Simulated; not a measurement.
# TbGe2Ti2, PBE: a self-consistent calculation at fixed positions

Program: an electronic-structure code (development build), plane waves with its own PAW datasets. The cell is a known structure type with other elements put in, at an estimated volume. It was generated, and needn't be a real material.

## Input

Lengths are in Å, energies in eV and positions fractional. Keys for the starting density, mixing and convergence are left out.

```yaml
crystal:
  lattice:
    - [0.0, 4.09575244, 0.0]
    - [4.09575244, 0.0, 0.0]
    - [2.04787672, 2.04787672, -5.18719159]
  atoms:
    - { symbol: Tb, position: [0.0, 0.0, 0.0], spin: 6.0 }
    - { symbol: Ge, position: [0.3728, 0.3728, 0.2544] }
    - { symbol: Ge, position: [0.6272, 0.6272, 0.7456] }
    - { symbol: Ti, position: [0.75, 0.25, 0.5], spin: 1.0 }
    - { symbol: Ti, position: [0.25, 0.75, 0.5], spin: 1.0 }
kpoints:
  mp_grid: { grid: [5, 5, 4], shift: [0.5, 0.5, 0.0] }
magnetization:
  spin_polarized: true
scf:
  occupations: { method: fermi_dirac }
hamiltonian:
  pseudopotentials: { kind: paw }
  xc: pbe
basis:
  ecutwfc: 420
```

## Result

- Free energy: -23534.9434 eV per cell, -4706.9887 eV per atom (its zero depends on the PAW datasets)
- Energy extrapolated to zero smearing: -23534.7923 eV per cell
- Valence electrons: 71
- k-points at the start of the run: 51 (the crystal's symmetry wasn't imposed)
- Spin: collinear
- Total spin moment of the cell: about 6.0 μB

Electrons near each atom are the smooth valence density's integral over a sphere (radii in Å: Tb 1.40, Ge 1.40, Ti 1.40). The spheres may overlap, only waves up to 11 Å⁻¹ are summed, and the values aren't ionic charges. The spin moments are the program's own, from other spheres that don't overlap.

| Atom | Electrons | Spin moment, μB |
|---|---|---|
| Tb 1 | 16.85 | 5.91 |
| Ge 2 | 13.57 | -0.01 |
| Ge 3 | 13.57 | -0.01 |
| Ti 4 | 11.34 | 0.01 |
| Ti 5 | 11.34 | 0.01 |

Long-wave Fourier components of the smooth valence density, as its integral over the cell times exp(-iG·r), in electrons:

| h k l | d, Å | Re | Im |
|---|---|---|---|
| 0 0 1 | 5.187 | -5.09 | 0.00 |
| 0 1 1 | 3.810 | -1.75 | 0.00 |
| 1 0 1 | 3.810 | -1.75 | 0.00 |
| 0 1 0 | 3.810 | -1.75 | 0.00 |
| 1 0 0 | 3.810 | -1.75 | 0.00 |
| 1 -1 0 | 2.896 | 16.0 | 0.00 |
| 1 1 1 | 2.896 | 16.0 | 0.00 |
| 0 1 2 | 2.642 | 23.6 | 0.00 |
| 1 0 2 | 2.642 | 23.6 | 0.00 |
| 0 1 -1 | 2.642 | 23.6 | 0.00 |
| 1 0 -1 | 2.642 | 23.6 | 0.00 |
| 0 0 2 | 2.594 | 5.21 | 0.00 |
| 1 1 2 | 2.529 | 21.9 | 0.00 |
| 1 -1 1 | 2.529 | 21.9 | 0.00 |

This state isn't known to be the ground state. An open f shell has many self-consistent states, and a run often ends in a higher one.
